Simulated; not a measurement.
# Cs2CuBrF2, PBE: a self-consistent calculation at fixed positions

Program: an electronic-structure code (development build), plane waves with its own PAW datasets. The cell is a known structure type with other elements put in, then strained and with its atoms displaced. It was generated, and needn't be a real material.

## Input

Lengths are in Å, energies in eV and positions fractional. Keys for the starting density, mixing and convergence are left out.

```yaml
crystal:
  lattice:
    - [4.541939, 0.042436, -0.023846]
    - [-2.234219, 3.899863, 0.039886]
    - [-2.313339, 1.359767, 10.428372]
  atoms:
    - { symbol: Cs, position: [0.750621, 0.272744, 0.2103] }
    - { symbol: Cs, position: [0.159652, 0.765482, 0.755235] }
    - { symbol: Cu, position: [0.442536, 0.488199, 0.529842] }
    - { symbol: Br, position: [0.038552, 0.003095, 0.003411] }
    - { symbol: F, position: [0.510484, 0.563692, 0.345761] }
    - { symbol: F, position: [0.57407, 0.394744, 0.685065] }
kpoints:
  mp_grid: { grid: [5, 5, 2], shift: [0.0, 0.0, 0.5] }
magnetization:
  spin_polarized: false
scf:
  occupations: { method: fermi_dirac }
  lower_state_search: "off"
hamiltonian:
  pseudopotentials: { kind: paw }
  xc: pbe
basis:
  ecutwfc: 420
```

## Result

- Free energy: -22370.5572 eV per cell, -3728.4262 eV per atom (its zero depends on the PAW datasets)
- Energy extrapolated to zero smearing: -22370.5572 eV per cell
- Valence electrons: 58
- k-points at the start of the run: 25
- Spin: not polarised

Electrons near each atom are the smooth valence density's integral over a sphere (radii in Å: Cs 1.40, Cu 1.40, Br 1.40, F 0.96). The spheres may overlap, only waves up to 11 Å⁻¹ are summed, and the values aren't ionic charges.

| Atom | Electrons |
|---|---|
| Cs 1 | 6.71 |
| Cs 2 | 6.76 |
| Cu 3 | 19.05 |
| Br 4 | 6.12 |
| F 5 | 6.65 |
| F 6 | 6.83 |

Long-wave Fourier components of the smooth valence density, as its integral over the cell times exp(-iG·r), in electrons:

| h k l | d, Å | Re | Im |
|---|---|---|---|
| 0 0 1 | 10.406 | -15.8 | 4.14 |
| 0 0 2 | 5.203 | 3.21 | -7.55 |
| 1 0 0 | 3.930 | -20.0 | -2.82 |
| 0 1 0 | 3.883 | -22.4 | -2.59 |
| 1 -1 -1 | 3.876 | -24.5 | -5.69 |
| 1 0 -1 | 3.842 | 17.4 | 4.60 |
| 0 1 1 | 3.815 | 21.6 | -1.49 |
| 1 -1 0 | 3.767 | 19.7 | -3.22 |
| 1 0 1 | 3.530 | 29.6 | 3.43 |
| 1 -1 -2 | 3.510 | 24.5 | 9.59 |
| 0 1 -1 | 3.483 | 25.9 | 2.14 |
| 0 0 3 | 3.469 | -0.98 | 3.64 |
| 1 0 -2 | 3.349 | -7.60 | -11.4 |
| 0 1 2 | 3.342 | -12.5 | 4.06 |

This state isn't known to be the ground state.
